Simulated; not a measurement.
# PbPd2Y, a composed functional: a self-consistent calculation at fixed positions

Program: an electronic-structure code (development build), plane waves with its own PAW datasets. The cell is strained, with displaced atoms. It was generated, and needn't be a real material.

## Input

Lengths are in Å, energies in eV and positions fractional. Keys for the starting density, mixing and convergence are left out.

```yaml
crystal:
  lattice:
    - [-0.01881, 3.289965, 3.350977]
    - [3.393376, -0.01824, 3.350407]
    - [3.404665, 3.300684, -0.029529]
  atoms:
    - { symbol: Pb, position: [0.992637, 0.980645, 0.023642] }
    - { symbol: Pd, position: [0.262948, 0.227615, 0.214754], spin: 1.0 }
    - { symbol: Pd, position: [0.74055, 0.720881, 0.786567], spin: 1.0 }
    - { symbol: "Y", position: [0.506077, 0.49386, 0.478855] }
kpoints:
  mp_grid: { grid: [3, 3, 3], shift: [0, 0, 0] }
magnetization:
  spin_polarized: true
scf:
  occupations: { method: fermi_dirac }
hamiltonian:
  pseudopotentials: { kind: paw }
  xc:
    exchange: pbe
    correlation: pbe
    exx: { coeff: 0.353, omega: 0.335 }
basis:
  ecutwfc: 420
```

## Result

The hybrid ran on the mesh above. Its free energy and density were then corrected to a 5×5×5 mesh, by adding the change that a PBE run showed between the two meshes.

- Free energy: -29719.8701 eV per cell, -7429.9675 eV per atom (its zero depends on the PAW datasets)
- Valence electrons: 61
- k-points at the start of the run: 14
- Spin: collinear, with every site's spin moment under 0.01 μB

Electrons near each atom are the smooth valence density's integral over a sphere (radii in Å: Pb 1.40, Pd 1.40, Y 1.40). The spheres may overlap, only waves up to 11 Å⁻¹ are summed, and the values aren't ionic charges.

| Atom | Electrons |
|---|---|
| Pb 1 | 12.22 |
| Pd 2 | 17.46 |
| Pd 3 | 17.45 |
| Y 4 | 8.92 |

Long-wave Fourier components of the smooth valence density, as the integral over the cell of the density times exp(-iG·r), in electrons:

| h k l | d, Å | Re | Im |
|---|---|---|---|
| 0 0 1 | 3.898 | 8.89 | -2.32 |
| 0 1 0 | 3.881 | 2.05 | 0.80 |
| 1 0 0 | 3.881 | 0.73 | 0.71 |
| 1 1 1 | 3.853 | -0.92 | -1.24 |
| 0 1 1 | 3.408 | -10.5 | -3.17 |
| 1 1 0 | 3.365 | -10.9 | -2.43 |
| 1 0 1 | 3.304 | -10.9 | 0.09 |
| 1 0 -1 | 2.405 | 27.5 | 0.32 |
| 1 2 1 | 2.384 | 27.1 | 7.12 |
| 1 -1 0 | 2.375 | 27.7 | -3.93 |
| 1 1 2 | 2.370 | 26.4 | 2.75 |
| 0 1 -1 | 2.368 | 26.9 | 4.13 |
| 2 1 1 | 2.348 | 27.4 | 3.21 |
| 0 1 2 | 2.052 | -4.79 | -2.65 |

This state isn't known to be the ground state.
